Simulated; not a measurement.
# Pd2Si2Th, PBE: a self-consistent calculation at fixed positions

Program: an electronic-structure code (development build), plane waves with its own PAW datasets. The cell matches entry 1539346 of the Crystallography Open Database, at 0.999 times its volume per atom.

## Input

Lengths are in Å, energies in eV and positions fractional. Keys for the starting density, mixing and convergence are left out.

```yaml
crystal:
  lattice:
    - [-2.09284157, 2.09284157, 4.95844003]
    - [2.09284157, -2.09284157, 4.95844003]
    - [2.09284157, 2.09284157, -4.95844003]
  atoms:
    - { symbol: Pd, position: [0.75, 0.25, 0.5], spin: 1, spin_axis: [0.85609, -0.12105, -0.50246] }
    - { symbol: Pd, position: [0.25, 0.75, 0.5], spin: 1, spin_axis: [0.42818, 0.66254, 0.61458] }
    - { symbol: Si, position: [0.375, 0.375, 0.0] }
    - { symbol: Si, position: [0.625, 0.625, 0.0] }
    - { symbol: Th, position: [0.0, 0.0, 0.0] }
kpoints:
  mp_grid: { grid: [5, 5, 6], shift: [0.0, 0.0, 0.0] }
magnetization:
  noncollinear: true
  spin_orbit: false
scf:
  occupations: { method: fermi_dirac, width: 0.0433 }
hamiltonian:
  pseudopotentials: { kind: paw }
  xc: pbe
basis:
  ecutwfc: 420
```

## Result

- Free energy: -28455.5562 eV per cell, -5691.1112 eV per atom (its zero depends on the PAW datasets)
- Energy extrapolated to zero smearing: -28455.5491 eV per cell
- Valence electrons: 56
- k-points at the start of the run: 48
- Spin: spinor wavefunctions, with every site's spin moment under 0.01 μB

Electrons near each atom are the smooth valence density's integral over a sphere (radii in Å: Pd 1.40, Si 1.40, Th 1.40). The spheres may overlap, only waves up to 11 Å⁻¹ are summed, and the values aren't ionic charges.

| Atom | Electrons |
|---|---|
| Pd 1 | 17.65 |
| Pd 2 | 17.65 |
| Si 3 | 3.75 |
| Si 4 | 3.75 |
| Th 5 | 8.51 |

Long-wave Fourier components of the smooth valence density, as its integral over the cell times exp(-iG·r), in electrons:

| h k l | d, Å | Re | Im |
|---|---|---|---|
| 1 1 -1 | 4.958 | -22.7 | 0.00 |
| 0 1 0 | 3.856 | 3.12 | 0.00 |
| 0 1 -1 | 3.856 | 3.12 | 0.00 |
| 1 0 0 | 3.856 | 3.12 | 0.00 |
| 1 0 -1 | 3.856 | 3.12 | 0.00 |
| 0 0 1 | 2.960 | -17.4 | 0.00 |
| 1 -1 0 | 2.960 | -17.4 | 0.00 |
| 1 2 -2 | 2.594 | 3.54 | 0.00 |
| 1 2 -1 | 2.594 | 3.55 | 0.00 |
| 2 1 -2 | 2.594 | 3.54 | 0.00 |
| 2 1 -1 | 2.594 | 3.55 | 0.00 |
| 0 2 -1 | 2.541 | 22.5 | 0.00 |
| 1 1 0 | 2.541 | 22.5 | 0.00 |
| 1 1 -2 | 2.541 | 22.5 | 0.00 |

This state isn't known to be the ground state.
